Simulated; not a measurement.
# KNbO3, PBE with spin-orbit coupling: a self-consistent calculation at fixed positions

Program: an electronic-structure code (development build), plane waves with its own PAW datasets. The cell is strained, with displaced atoms. It was generated, and needn't be a real material.

## Input

Lengths are in Å, energies in eV and positions fractional. Keys for the starting density, mixing and convergence are left out.

```yaml
crystal:
  lattice:
    - [4.086947, -0.006802, -0.007144]
    - [-0.006705, 4.020682, -0.028224]
    - [-0.014258, -0.028414, 4.038358]
  atoms:
    - { symbol: K, position: [0.919952, 0.011028, 0.909457] }
    - { symbol: Nb, position: [0.414588, 0.512156, 0.386444], spin: 1, spin_axis: [-0.00353, -0.00704, 0.99997] }
    - { symbol: O, position: [0.382165, 0.006521, 0.401485] }
    - { symbol: O, position: [0.380616, 0.514036, 0.892083] }
    - { symbol: O, position: [0.883302, 0.51411, 0.387487] }
kpoints:
  mp_grid: { grid: [5, 5, 5], shift: [0.0, 0.5, 0.5] }
magnetization:
  noncollinear: true
  spin_orbit: true
scf:
  occupations: { method: fermi_dirac, width: 0.071 }
hamiltonian:
  pseudopotentials: { kind: paw_fr }
  xc: pbe
basis:
  ecutwfc: 420
```

## Result

- Free energy: -7798.5488 eV per cell, -1559.7098 eV per atom (its zero depends on the PAW datasets)
- Energy extrapolated to zero smearing: -7798.5488 eV per cell
- Valence electrons: 40
- k-points at the start of the run: 125
- Spin: spinor wavefunctions, with every site's spin moment under 0.01 μB

Electrons near each atom are the smooth valence density's integral over a sphere (radii in Å: K 1.40, Nb 1.40, O 0.95). The spheres may overlap, only waves up to 11 Å⁻¹ are summed, and the values aren't ionic charges.

| Atom | Electrons |
|---|---|
| K 1 | 7.92 |
| Nb 2 | 11.81 |
| O 3 | 5.73 |
| O 4 | 5.72 |
| O 5 | 5.72 |

Long-wave Fourier components of the smooth valence density, as the integral over the cell of the density times exp(-iG·r), in electrons:

| h k l | d, Å | Re | Im |
|---|---|---|---|
| 1 0 0 | 4.087 | -5.62 | -4.90 |
| 0 0 1 | 4.038 | -5.24 | -5.30 |
| 0 1 0 | 4.020 | -7.33 | 0.92 |
| 1 0 -1 | 2.880 | 6.64 | -1.38 |
| 1 -1 0 | 2.871 | 6.07 | 3.18 |
| 0 1 -1 | 2.869 | 4.74 | -4.75 |
| 1 0 1 | 2.865 | 4.05 | 5.80 |
| 1 1 0 | 2.861 | 6.63 | 2.02 |
| 0 1 1 | 2.829 | 5.45 | 3.69 |
| 1 1 -1 | 2.350 | 10.1 | 0.75 |
| 1 -1 1 | 2.347 | 1.38 | 9.74 |
| 1 -1 -1 | 2.333 | 9.84 | 2.12 |
| 1 1 1 | 2.320 | 2.67 | 9.37 |
| 2 0 0 | 2.043 | 4.27 | 15.4 |

This state isn't known to be the ground state.
